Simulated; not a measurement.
# Pb12O6As6Br6, a composed functional: a self-consistent calculation at fixed positions

Program: an electronic-structure code (development build), plane waves with its own PAW datasets. The cell is a slab in vacuum. It was generated, and needn't be a real material.

## Input

Lengths are in Å, energies in eV and positions fractional. Keys for the starting density, mixing and convergence are left out.

```yaml
crystal:
  lattice:
    - [7.385416, 0.0, 0.0]
    - [0.056978, 6.082045, 0.0]
    - [0.0, 0.0, 28.073112]
  atoms:
    - { symbol: Pb, position: [0.153963, 0.775008, 0.077358] }
    - { symbol: Pb, position: [0.849758, 0.791481, 0.268165] }
    - { symbol: Pb, position: [0.515184, 0.786809, 0.468692] }
    - { symbol: Pb, position: [0.009503, 0.235465, 0.171225] }
    - { symbol: Pb, position: [0.666602, 0.213684, 0.368697] }
    - { symbol: Pb, position: [0.35071, 0.24112, 0.572431] }
    - { symbol: Pb, position: [0.665398, 0.769992, 0.017994] }
    - { symbol: Pb, position: [0.376767, 0.782993, 0.217563] }
    - { symbol: Pb, position: [0.029486, 0.790594, 0.417638] }
    - { symbol: Pb, position: [0.510597, 0.237108, 0.115131] }
    - { symbol: Pb, position: [0.192325, 0.223045, 0.315762] }
    - { symbol: Pb, position: [0.888783, 0.219721, 0.511338] }
    - { symbol: O, position: [0.256552, 0.989351, 0.15001] }
    - { symbol: O, position: [0.966161, 0.998901, 0.346653] }
    - { symbol: O, position: [0.617724, 0.987765, 0.53611] }
    - { symbol: O, position: [0.436346, 0.014546, 0.044979] }
    - { symbol: O, position: [0.108245, 0.002885, 0.246755] }
    - { symbol: O, position: [0.790202, 0.000368, 0.440052] }
    - { symbol: As, position: [0.259835, 0.488203, 0.142041] }
    - { symbol: As, position: [0.944142, 0.53217, 0.345608] }
    - { symbol: As, position: [0.585906, 0.512982, 0.536439] }
    - { symbol: As, position: [0.417698, 0.484059, 0.048247] }
    - { symbol: As, position: [0.087787, 0.503382, 0.244469] }
    - { symbol: As, position: [0.777748, 0.501763, 0.444938] }
    - { symbol: Br, position: [0.75667, 0.781311, 0.148804] }
    - { symbol: Br, position: [0.415601, 0.771006, 0.342438] }
    - { symbol: Br, position: [0.102354, 0.768342, 0.538157] }
    - { symbol: Br, position: [0.911715, 0.231868, 0.050907] }
    - { symbol: Br, position: [0.603998, 0.225065, 0.242189] }
    - { symbol: Br, position: [0.249943, 0.233839, 0.437412] }
kpoints:
  mp_grid: { grid: [3, 3, 1], shift: [0.0, 0.5, 0.0] }
magnetization:
  spin_polarized: false
scf:
  occupations: { method: fermi_dirac }
  lower_state_search: "off"
hamiltonian:
  pseudopotentials: { kind: paw }
  xc: { exchange: { pbe: 0.67, slater: 0.33 }, correlation: pbe }
basis:
  ecutwfc: 420
```

## Result

- Free energy: -189987.2729 eV per cell, -6332.9091 eV per atom (its zero depends on the PAW datasets)
- Energy extrapolated to zero smearing: -189986.9894 eV per cell
- Valence electrons: 336
- k-points at the start of the run: 5
- Spin: not polarised

Electrons near each atom are the smooth valence density's integral over a sphere (radii in Å: Pb 1.40, O 0.95, As 1.40, Br 1.40). The spheres may overlap, only waves up to 11 Å⁻¹ are summed, and the values aren't ionic charges.

| Atom | Electrons |
|---|---|
| Pb 1 | 11.92 |
| Pb 2 | 11.96 |
| Pb 3 | 11.99 |
| Pb 4 | 11.98 |
| Pb 5 | 11.82 |
| Pb 6 | 11.84 |
| Pb 7 | 11.86 |
| Pb 8 | 11.86 |
| Pb 9 | 12.01 |
| Pb 10 | 12.05 |
| Pb 11 | 11.94 |
| Pb 12 | 11.89 |
| O 13 | 5.46 |
| O 14 | 5.46 |
| O 15 | 5.38 |
| O 16 | 5.40 |
| O 17 | 5.46 |
| O 18 | 5.49 |
| As 19 | 14.19 |
| As 20 | 13.97 |
| As 21 | 13.94 |
| As 22 | 14.02 |
| As 23 | 14.07 |
| As 24 | 14.04 |
| Br 25 | 5.97 |
| Br 26 | 5.98 |
| Br 27 | 5.97 |
| Br 28 | 5.97 |
| Br 29 | 5.98 |
| Br 30 | 5.98 |

Long-wave Fourier components of the smooth valence density, as its integral over the cell times exp(-iG·r), in electrons:

| h k l | d, Å | Re | Im |
|---|---|---|---|
| 0 0 1 | 28.073 | -46.9 | -167 |
| 0 0 2 | 14.037 | 43.4 | -26.1 |
| 0 0 3 | 9.358 | -31.1 | -29.7 |
| 1 0 0 | 7.385 | 3.85 | -5.22 |
| 1 0 1 | 7.142 | -33.3 | -68.7 |
| 1 0 -1 | 7.142 | -0.76 | -6.08 |
| 0 0 4 | 7.018 | 19.4 | -35.4 |
| 1 0 2 | 6.536 | -86.9 | 68.5 |
| 1 0 -2 | 6.536 | -2.42 | -3.65 |
| 0 1 0 | 6.082 | -17.5 | 1.28 |
| 0 1 1 | 5.944 | 5.24 | 17.1 |
| 0 1 -1 | 5.944 | -5.30 | 3.13 |
| 1 0 3 | 5.797 | 22.6 | 14.3 |
| 1 0 -3 | 5.797 | -1.59 | -1.47 |

This state isn't known to be the ground state.
